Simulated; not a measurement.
# Ir4Sb4Au4, a composed functional: a self-consistent calculation at fixed positions

Program: an electronic-structure code (development build), plane waves with its own PAW datasets. The cell is a known structure type with other elements put in, then strained and with its atoms displaced. It was generated, and needn't be a real material.

## Input

Lengths are in Å, energies in eV and positions fractional. Keys for the starting density, mixing and convergence are left out.

```yaml
crystal:
  lattice:
    - [5.891974, -0.13317, 0.09585]
    - [-0.13317, 5.97991, -0.053182]
    - [0.09585, -0.053182, 6.13353]
  atoms:
    - { symbol: Ir, position: [0.994864, 0.264888, 0.005544] }
    - { symbol: Ir, position: [8.0e-06, 0.74061, 0.507922] }
    - { symbol: Ir, position: [0.495389, 0.260514, 0.498342] }
    - { symbol: Ir, position: [0.496101, 0.746589, 0.995907] }
    - { symbol: Sb, position: [0.381117, 0.635177, 0.379259] }
    - { symbol: Sb, position: [0.620128, 0.379561, 0.880946] }
    - { symbol: Sb, position: [0.126352, 0.610065, 0.873582] }
    - { symbol: Sb, position: [0.870213, 0.375685, 0.381859] }
    - { symbol: Au, position: [0.629608, 0.875989, 0.622689] }
    - { symbol: Au, position: [0.375518, 0.12756, 0.117144] }
    - { symbol: Au, position: [0.889529, 0.854344, 0.115225] }
    - { symbol: Au, position: [0.12457, 0.127156, 0.621824] }
kpoints:
  mp_grid: { grid: [3, 3, 3], shift: [0.0, 0.0, 0.5] }
magnetization:
  spin_polarized: false
scf:
  occupations: { method: fermi_dirac }
  lower_state_search: "off"
hamiltonian:
  pseudopotentials: { kind: paw }
  xc: { exchange: { rpbe: 0.16, b88: 0.84 }, correlation: pbe }
basis:
  ecutwfc: 420
```

## Result

- Free energy: -126632.5846 eV per cell, -10552.7154 eV per atom (its zero depends on the PAW datasets)
- Energy extrapolated to zero smearing: -126632.4763 eV per cell
- Valence electrons: 204
- k-points at the start of the run: 14
- Spin: not polarised

Electrons near each atom are the smooth valence density's integral over a sphere (radii in Å: Ir 1.40, Sb 1.40, Au 1.40). The spheres may overlap, only waves up to 11 Å⁻¹ are summed, and the values aren't ionic charges.

| Atom | Electrons |
|---|---|
| Ir 1 | 16.57 |
| Ir 2 | 16.59 |
| Ir 3 | 16.58 |
| Ir 4 | 16.60 |
| Sb 5 | 13.53 |
| Sb 6 | 13.56 |
| Sb 7 | 13.71 |
| Sb 8 | 13.63 |
| Au 9 | 18.20 |
| Au 10 | 18.17 |
| Au 11 | 18.13 |
| Au 12 | 18.20 |

Long-wave Fourier components of the smooth valence density, as its integral over the cell times exp(-iG·r), in electrons:

| h k l | d, Å | Re | Im |
|---|---|---|---|
| 0 0 1 | 6.130 | 0.52 | 1.75 |
| 0 1 0 | 5.975 | 4.88 | 1.05 |
| 1 0 0 | 5.885 | 0.40 | -0.76 |
| 0 1 -1 | 4.314 | -1.01 | -0.14 |
| 1 0 1 | 4.314 | 0.09 | -0.61 |
| 1 -1 0 | 4.289 | 6.47 | -2.26 |
| 0 1 1 | 4.244 | -1.50 | 0.61 |
| 1 0 -1 | 4.181 | 0.51 | -1.03 |
| 1 1 0 | 4.103 | -8.83 | -0.34 |
| 1 -1 1 | 3.573 | -7.81 | 11.7 |
| 1 -1 -1 | 3.459 | 6.01 | 9.40 |
| 1 1 1 | 3.426 | 1.45 | -12.0 |
| 1 1 -1 | 3.393 | -3.80 | -10.1 |
| 0 0 2 | 3.065 | 46.1 | -12.5 |

This state isn't known to be the ground state.
